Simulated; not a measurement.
# I2Mn2O8H2, PBE: a self-consistent calculation at fixed positions

Program: an electronic-structure code (development build), plane waves with its own PAW datasets. The cell is a known structure type with other elements put in, at an estimated volume. It was generated, and needn't be a real material.

## Input

Lengths are in Å, energies in eV and positions fractional. Keys for the starting density, mixing and convergence are left out.

```yaml
crystal:
  lattice:
    - [4.684628, 0.0, 0.0]
    - [2.342314, -5.629127, 0.0]
    - [0.002104, 0.0, -6.341533]
  atoms:
    - { symbol: I, position: [0.77094, 0.38992, 0.6449] }
    - { symbol: I, position: [0.16086, 0.61008, 0.1449] }
    - { symbol: Mn, position: [0.4641, 0.0024, 0.8962] }
    - { symbol: Mn, position: [0.4665, 0.9976, 0.3962] }
    - { symbol: O, position: [0.7014, 0.1132, 0.6455] }
    - { symbol: O, position: [0.8146, 0.8868, 0.1455] }
    - { symbol: O, position: [0.0416, 0.3128, 0.4301] }
    - { symbol: O, position: [0.3544, 0.6872, 0.9301] }
    - { symbol: O, position: [0.5753, 0.3174, 0.4285] }
    - { symbol: O, position: [0.8927, 0.6826, 0.9285] }
    - { symbol: O, position: [0.2081, 0.1758, 0.1468] }
    - { symbol: O, position: [0.3839, 0.8242, 0.6468] }
    - { symbol: H, position: [0.035, 0.33, 0.14] }
    - { symbol: H, position: [0.365, 0.67, 0.64] }
kpoints:
  mp_grid: { grid: [4, 3, 3], shift: [0.0, 0.0, 0.5] }
magnetization:
  spin_polarized: false
scf:
  occupations: { method: gaussian, width: 0.0799 }
  lower_state_search: "off"
hamiltonian:
  pseudopotentials: { kind: paw }
  xc: pbe
basis:
  ecutwfc: 420
```

## Result

- Free energy: -27367.2984 eV per cell, -1954.8070 eV per atom (its zero depends on the PAW datasets)
- Energy extrapolated to zero smearing: -27367.2582 eV per cell
- Valence electrons: 114
- k-points at the start of the run: 19
- Spin: not polarised

Electrons near each atom are the smooth valence density's integral over a sphere (radii in Å: I 1.40, Mn 1.40, O 0.95, H 0.66). The spheres may overlap, only waves up to 11 Å⁻¹ are summed, and the values aren't ionic charges.

| Atom | Electrons |
|---|---|
| I 1 | 16.25 |
| I 2 | 16.25 |
| Mn 3 | 14.38 |
| Mn 4 | 14.38 |
| O 5 | 5.73 |
| O 6 | 5.73 |
| O 7 | 5.77 |
| O 8 | 5.77 |
| O 9 | 5.78 |
| O 10 | 5.78 |
| O 11 | 5.82 |
| O 12 | 5.82 |
| H 13 | 1.06 |
| H 14 | 1.06 |

Long-wave Fourier components of the smooth valence density, as its integral over the cell times exp(-iG·r), in electrons:

| h k l | d, Å | Re | Im |
|---|---|---|---|
| 0 1 0 | 5.629 | 8.48 | 0.00 |
| 1 0 0 | 4.325 | -15.9 | -2.80 |
| 1 1 0 | 4.325 | -15.9 | -2.80 |
| 0 1 1 | 4.210 | 1.53 | 24.4 |
| 0 1 -1 | 4.210 | -1.53 | 24.4 |
| 1 0 1 | 3.574 | -7.76 | -25.7 |
| 1 1 1 | 3.574 | 7.76 | 25.7 |
| 1 0 -1 | 3.573 | 25.5 | -4.63 |
| 1 1 -1 | 3.573 | -25.5 | 4.63 |
| 0 0 2 | 3.171 | 6.89 | -3.86 |
| 1 2 0 | 2.929 | -37.8 | -2.41 |
| 1 -1 0 | 2.929 | -37.8 | -2.41 |
| 0 2 0 | 2.815 | 7.54 | 0.00 |
| 0 1 2 | 2.763 | 1.91 | 18.1 |

This state isn't known to be the ground state.
